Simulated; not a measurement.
# KAs4O6BrAu, r2SCAN: a self-consistent calculation at fixed positions

Program: an electronic-structure code (development build), plane waves with its own PAW datasets. The cell is a crystal's, with a point defect. It was generated, and needn't be a real material.

## Input

Lengths are in Å, energies in eV and positions fractional. Keys for the starting density, mixing and convergence are left out.

```yaml
crystal:
  lattice:
    - [5.515858, 0.012583, -0.018185]
    - [-2.747032, 4.755947, 0.019182]
    - [-0.030976, 0.019846, 9.385477]
  atoms:
    - { symbol: K, position: [0.006478, 0.987597, 0.498843] }
    - { symbol: As, position: [0.348174, 0.673396, 0.20285] }
    - { symbol: As, position: [0.672539, 0.312697, 0.218483] }
    - { symbol: As, position: [0.335112, 0.648906, 0.782664] }
    - { symbol: As, position: [0.665622, 0.341355, 0.775059] }
    - { symbol: O, position: [0.490031, 0.988485, 0.318408] }
    - { symbol: O, position: [0.493468, 0.493885, 0.302532] }
    - { symbol: O, position: [0.995875, 0.514868, 0.32308] }
    - { symbol: O, position: [0.010584, 0.517523, 0.682953] }
    - { symbol: O, position: [0.497976, 0.516606, 0.682694] }
    - { symbol: O, position: [0.513437, 0.984538, 0.700069] }
    - { symbol: Br, position: [0.981885, 0.994384, 0.023643] }
    - { symbol: Au, position: [0.37716, 0.686521, 0.498836] }
kpoints:
  mp_grid: { grid: [4, 4, 2], shift: [0.0, 0.0, 0.0] }
magnetization:
  spin_polarized: false
scf:
  occupations: { method: fermi_dirac }
  lower_state_search: "off"
hamiltonian:
  pseudopotentials: { kind: paw }
  xc: r2scan
basis:
  ecutwfc: 500
```

## Result

- Free energy: -40363.2071 eV per cell, -3104.8621 eV per atom (its zero depends on the PAW datasets)
- Energy extrapolated to zero smearing: -40363.1537 eV per cell
- Valence electrons: 131
- k-points at the start of the run: 20
- Spin: not polarised

Electrons near each atom are the smooth valence density's integral over a sphere (radii in Å: K 1.40, As 1.40, O 0.95, Br 1.40, Au 1.40). The spheres may overlap, only waves up to 11 Å⁻¹ are summed, and the values aren't ionic charges.

| Atom | Electrons |
|---|---|
| K 1 | 7.81 |
| As 2 | 14.53 |
| As 3 | 14.73 |
| As 4 | 15.45 |
| As 5 | 14.69 |
| O 6 | 5.80 |
| O 7 | 5.77 |
| O 8 | 5.68 |
| O 9 | 5.77 |
| O 10 | 5.90 |
| O 11 | 5.82 |
| Br 12 | 6.03 |
| Au 13 | 17.98 |

Long-wave Fourier components of the smooth valence density, as its integral over the cell times exp(-iG·r), in electrons:

| h k l | d, Å | Re | Im |
|---|---|---|---|
| 0 0 1 | 9.385 | -21.2 | -0.62 |
| 1 0 0 | 4.783 | -35.3 | -10.0 |
| 1 -1 0 | 4.764 | -28.4 | 16.6 |
| 0 1 0 | 4.762 | -29.4 | 16.5 |
| 0 0 2 | 4.693 | -39.2 | -3.48 |
| 1 0 -1 | 4.268 | 6.02 | 10.6 |
| 1 -1 -1 | 4.261 | 3.79 | -12.6 |
| 1 0 1 | 4.255 | 6.99 | 9.56 |
| 0 1 1 | 4.254 | 2.36 | -17.5 |
| 0 1 -1 | 4.239 | 4.37 | -9.81 |
| 1 -1 1 | 4.234 | 2.27 | -9.52 |
| 1 -1 -2 | 3.356 | 26.3 | 11.3 |
| 1 0 -2 | 3.356 | 26.7 | -10.9 |
| 0 1 2 | 3.350 | 29.8 | 13.0 |

This state isn't known to be the ground state.
